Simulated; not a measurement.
# Cu2Br2, PBE: a self-consistent calculation at fixed positions

Program: an electronic-structure code (development build), plane waves with its own PAW datasets. The cell matches entry 9008864 of the Crystallography Open Database, at 1.002 times its volume per atom.

## Input

Lengths are in Å, energies in eV and positions fractional. Keys for the starting density, mixing and convergence are left out.

```yaml
crystal:
  lattice:
    - [4.06239993, 0.0, 0.0]
    - [-2.03119996, 3.5181384, 0.0]
    - [0.0, 0.0, 6.66393683]
  atoms:
    - { symbol: Cu, position: [0.33333, 0.66667, 0.0] }
    - { symbol: Cu, position: [0.66666, 0.33333, 0.5] }
    - { symbol: Br, position: [0.33333, 0.66667, 0.385] }
    - { symbol: Br, position: [0.66666, 0.33333, 0.885] }
kpoints:
  mp_grid: { grid: [5, 5, 3], shift: [0.0, 0.0, 0.0] }
magnetization:
  spin_polarized: false
scf:
  occupations: { method: gaussian, width: 0.0446 }
  lower_state_search: "off"
hamiltonian:
  pseudopotentials: { kind: paw }
  xc: pbe
basis:
  ecutwfc: 420
```

## Result

- Free energy: -18817.6425 eV per cell, -4704.4106 eV per atom (its zero depends on the PAW datasets)
- Energy extrapolated to zero smearing: -18817.6425 eV per cell
- Valence electrons: 52
- k-points at the start of the run: 10
- Spin: not polarised

Electrons near each atom are the smooth valence density's integral over a sphere (radii in Å: Cu 1.40, Br 1.40). The spheres may overlap, only waves up to 11 Å⁻¹ are summed, and the values aren't ionic charges.

| Atom | Electrons |
|---|---|
| Cu 1 | 18.37 |
| Cu 2 | 18.37 |
| Br 3 | 6.16 |
| Br 4 | 6.16 |

Long-wave Fourier components of the smooth valence density, as its integral over the cell times exp(-iG·r), in electrons:

| h k l | d, Å | Re | Im |
|---|---|---|---|
| 0 1 0 | 3.518 | -19.2 | 0.00 |
| 1 0 0 | 3.518 | -19.2 | 0.00 |
| 1 -1 0 | 3.518 | -19.2 | 0.00 |
| 0 0 2 | 3.332 | 31.3 | 6.68 |
| 0 1 1 | 3.111 | 3.45 | 21.8 |
| 0 1 -1 | 3.111 | -3.45 | 21.8 |
| 1 0 1 | 3.111 | -3.45 | -21.8 |
| 1 0 -1 | 3.111 | 3.45 | -21.8 |
| 1 -1 1 | 3.111 | 3.45 | 21.8 |
| 1 -1 -1 | 3.111 | -3.45 | 21.8 |
| 0 1 2 | 2.419 | -13.3 | -1.67 |
| 0 1 -2 | 2.419 | -13.3 | 1.67 |
| 1 0 2 | 2.419 | -13.3 | -1.67 |
| 1 0 -2 | 2.419 | -13.3 | 1.67 |

This state isn't known to be the ground state.
